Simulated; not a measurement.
# MgF5Al, a composed functional: a self-consistent calculation at fixed positions

Program: an electronic-structure code (development build), plane waves with its own PAW datasets. The cell is a crystal's, with a point defect. It was generated, and needn't be a real material.

## Input

Lengths are in Å, energies in eV and positions fractional. Keys for the starting density, mixing and convergence are left out.

```yaml
crystal:
  lattice:
    - [-0.049631, -0.012644, 3.44227]
    - [3.519796, -2.971352, 1.681155]
    - [3.487601, 2.874224, -1.782966]
  atoms:
    - { symbol: Mg, position: [0.927424, 0.024766, 0.976178] }
    - { symbol: F, position: [0.028864, 0.514465, 0.480605] }
    - { symbol: F, position: [0.045856, 0.736547, 0.773366] }
    - { symbol: F, position: [0.035819, 0.24588, 0.26374] }
    - { symbol: F, position: [0.542136, 0.477333, 0.527781] }
    - { symbol: Al, position: [0.653002, 0.766694, 0.222963] }
    - { symbol: F, position: [0.250106, 0.218526, 0.768407] }
kpoints:
  mp_grid: { grid: [6, 4, 4], shift: [0.0, 0.0, 0.5] }
magnetization:
  spin_polarized: false
scf:
  occupations: { method: fermi_dirac, width: 0.0937 }
  lower_state_search: "off"
hamiltonian:
  pseudopotentials: { kind: paw }
  xc: { exchange: { slater: 0.59, pbe: 0.41 }, correlation: lyp }
basis:
  ecutwfc: 420
```

## Result

- Free energy: -6387.0860 eV per cell, -912.4409 eV per atom (its zero depends on the PAW datasets)
- Energy extrapolated to zero smearing: -6387.0486 eV per cell
- Valence electrons: 48
- k-points at the start of the run: 48
- Spin: not polarised

Electrons near each atom are the smooth valence density's integral over a sphere (radii in Å: Mg 1.40, F 0.96, Al 1.40). The spheres may overlap, only waves up to 11 Å⁻¹ are summed, and the values aren't ionic charges.

| Atom | Electrons |
|---|---|
| Mg 1 | 10.64 |
| F 2 | 6.93 |
| F 3 | 6.73 |
| F 4 | 6.74 |
| F 5 | 6.62 |
| Al 6 | 3.60 |
| F 7 | 6.71 |

Long-wave Fourier components of the smooth valence density, as its integral over the cell times exp(-iG·r), in electrons:

| h k l | d, Å | Re | Im |
|---|---|---|---|
| 0 1 0 | 4.544 | -3.10 | -6.58 |
| 0 0 1 | 4.420 | -2.72 | 6.54 |
| 0 1 1 | 3.502 | 13.9 | 1.16 |
| 1 0 -1 | 3.125 | 1.18 | 2.43 |
| 1 1 0 | 3.053 | 1.28 | 1.58 |
| 1 1 -1 | 2.974 | 15.7 | 2.66 |
| 1 0 0 | 2.953 | 16.6 | -4.34 |
| 0 1 -1 | 2.916 | 22.1 | -1.39 |
| 1 -1 -1 | 2.302 | -3.75 | 0.25 |
| 1 0 -2 | 2.279 | -4.29 | 3.26 |
| 0 2 0 | 2.272 | 1.39 | -4.30 |
| 1 2 0 | 2.255 | -4.73 | 4.56 |
| 1 1 1 | 2.215 | -2.37 | 1.77 |
| 0 0 2 | 2.210 | 1.27 | 4.52 |

This state isn't known to be the ground state.
